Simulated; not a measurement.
# SiLu3N, r2SCAN with spin-orbit coupling: a self-consistent calculation at fixed positions

Program: an electronic-structure code (development build), plane waves with its own PAW datasets. The cell is a known structure type with other elements put in, at an estimated volume. It was generated, and needn't be a real material.

## Input

Lengths are in Å, energies in eV and positions fractional. Keys for the starting density, mixing and convergence are left out.

```yaml
crystal:
  lattice:
    - [4.574735, 0.0, 0.0]
    - [0.0, 4.574735, 0.0]
    - [0.0, 0.0, 4.574735]
  atoms:
    - { symbol: Si, position: [0.0, 0.0, 0.0] }
    - { symbol: Lu, position: [0.5, 0.5, 0.0] }
    - { symbol: Lu, position: [0.0, 0.5, 0.5] }
    - { symbol: Lu, position: [0.5, 0.0, 0.5] }
    - { symbol: "N", position: [0.5, 0.5, 0.5] }
kpoints:
  mp_grid: { grid: [4, 4, 4], shift: [0.0, 0.0, 0.0] }
magnetization:
  noncollinear: true
  spin_orbit: true
scf:
  occupations: { method: methfessel_paxton, width: 0.0248 }
hamiltonian:
  pseudopotentials: { kind: paw_fr }
  xc: r2scan
basis:
  ecutwfc: 500
```

## Result

- Free energy: -45185.4538 eV per cell, -9037.0908 eV per atom (its zero depends on the PAW datasets)
- Energy extrapolated to zero smearing: -45185.4539 eV per cell
- Valence electrons: 84
- k-points at the start of the run: 10
- Spin: spinor wavefunctions, with every site's spin moment under 0.01 μB

Electrons near each atom are the smooth valence density's integral over a sphere (radii in Å: Si 1.40, Lu 1.40, N 1.02). The spheres may overlap, only waves up to 11 Å⁻¹ are summed, and the values aren't ionic charges.

| Atom | Electrons |
|---|---|
| Si 1 | 3.14 |
| Lu 2 | 23.07 |
| Lu 3 | 23.07 |
| Lu 4 | 23.07 |
| N 5 | 5.04 |

Long-wave Fourier components of the smooth valence density, as its integral over the cell times exp(-iG·r), in electrons:

| h k l | d, Å | Re | Im |
|---|---|---|---|
| 0 0 1 | 4.575 | -22.7 | 0.00 |
| 0 1 0 | 4.575 | -22.7 | 0.00 |
| 1 0 0 | 4.575 | -22.7 | 0.00 |
| 0 1 1 | 3.235 | -12.9 | 0.00 |
| 0 1 -1 | 3.235 | -12.9 | 0.00 |
| 1 0 1 | 3.235 | -12.9 | 0.00 |
| 1 0 -1 | 3.235 | -12.9 | 0.00 |
| 1 1 0 | 3.235 | -12.9 | 0.00 |
| 1 -1 0 | 3.235 | -12.9 | 0.00 |
| 1 1 1 | 2.641 | 45.1 | 0.00 |
| 1 1 -1 | 2.641 | 45.1 | 0.00 |
| 1 -1 1 | 2.641 | 45.1 | 0.00 |
| 1 -1 -1 | 2.641 | 45.1 | 0.00 |
| 0 0 2 | 2.287 | 45.6 | 0.00 |

This state isn't known to be the ground state.
